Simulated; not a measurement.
# Au2Rb2I6, a composed functional: a self-consistent calculation at fixed positions

Program: an electronic-structure code (development build), plane waves with its own PAW datasets. The cell is strained, with displaced atoms. It was generated, and needn't be a real material.

## Input

Lengths are in Å, energies in eV and positions fractional. Keys for the starting density, mixing and convergence are left out.

```yaml
crystal:
  lattice:
    - [3.38167, 3.856519, 5.774122]
    - [3.463976, -3.865906, 5.73341]
    - [8.578353, -0.090535, 0.159384]
  atoms:
    - { symbol: Au, position: [0.992717, 0.002905, 0.02257] }
    - { symbol: Au, position: [0.523436, 0.480654, 0.513044] }
    - { symbol: Rb, position: [0.748331, 0.737169, 0.746004] }
    - { symbol: Rb, position: [0.283395, 0.264478, 0.224951] }
    - { symbol: I, position: [0.280615, 0.790857, 0.218013] }
    - { symbol: I, position: [0.192461, 0.72502, 0.853686] }
    - { symbol: I, position: [0.754222, 0.155052, 0.805187] }
    - { symbol: I, position: [0.758484, 0.279287, 0.202802] }
    - { symbol: I, position: [0.738388, 0.707321, 0.336737] }
    - { symbol: I, position: [0.26338, 0.302129, 0.619146] }
kpoints:
  mp_grid: { grid: [3, 3, 3], shift: [0.0, 0.0, 0.5] }
magnetization:
  spin_polarized: false
scf:
  occupations: { method: fermi_dirac }
  lower_state_search: "off"
hamiltonian:
  pseudopotentials: { kind: paw }
  xc: { exchange: r2scan, correlation: pbe }
basis:
  ecutwfc: 500
```

## Result

- Free energy: -78051.4261 eV per cell, -7805.1426 eV per atom (its zero depends on the PAW datasets)
- Energy extrapolated to zero smearing: -78051.4207 eV per cell
- Valence electrons: 158
- k-points at the start of the run: 14
- Spin: not polarised

Electrons near each atom are the smooth valence density's integral over a sphere (radii in Å: Au 1.40, Rb 1.40, I 1.40). The spheres may overlap, only waves up to 11 Å⁻¹ are summed, and the values aren't ionic charges.

| Atom | Electrons |
|---|---|
| Au 1 | 17.88 |
| Au 2 | 17.88 |
| Rb 3 | 7.45 |
| Rb 4 | 7.47 |
| I 5 | 15.09 |
| I 6 | 15.15 |
| I 7 | 15.12 |
| I 8 | 15.13 |
| I 9 | 15.19 |
| I 10 | 15.16 |

Long-wave Fourier components of the smooth valence density, as the integral over the cell of the density times exp(-iG·r), in electrons:

| h k l | d, Å | Re | Im |
|---|---|---|---|
| 0 0 1 | 7.289 | 3.71 | -6.73 |
| 1 0 0 | 6.422 | -0.21 | 4.58 |
| 1 1 1 | 6.416 | 6.74 | 0.78 |
| 0 1 0 | 6.356 | -2.84 | 0.07 |
| 0 1 1 | 5.772 | 46.9 | 7.79 |
| 1 1 0 | 5.689 | 44.1 | 7.67 |
| 1 0 1 | 5.662 | 41.9 | 2.46 |
| 1 0 -1 | 4.267 | 27.1 | -5.10 |
| 1 1 2 | 4.252 | 7.11 | 4.54 |
| 0 1 -1 | 4.184 | 27.2 | 4.64 |
| 1 2 1 | 3.866 | 8.58 | 0.51 |
| 2 1 1 | 3.862 | 15.1 | -2.44 |
| 1 -1 0 | 3.860 | 15.8 | -1.04 |
| 0 1 2 | 3.703 | -34.0 | -2.51 |

This state isn't known to be the ground state.
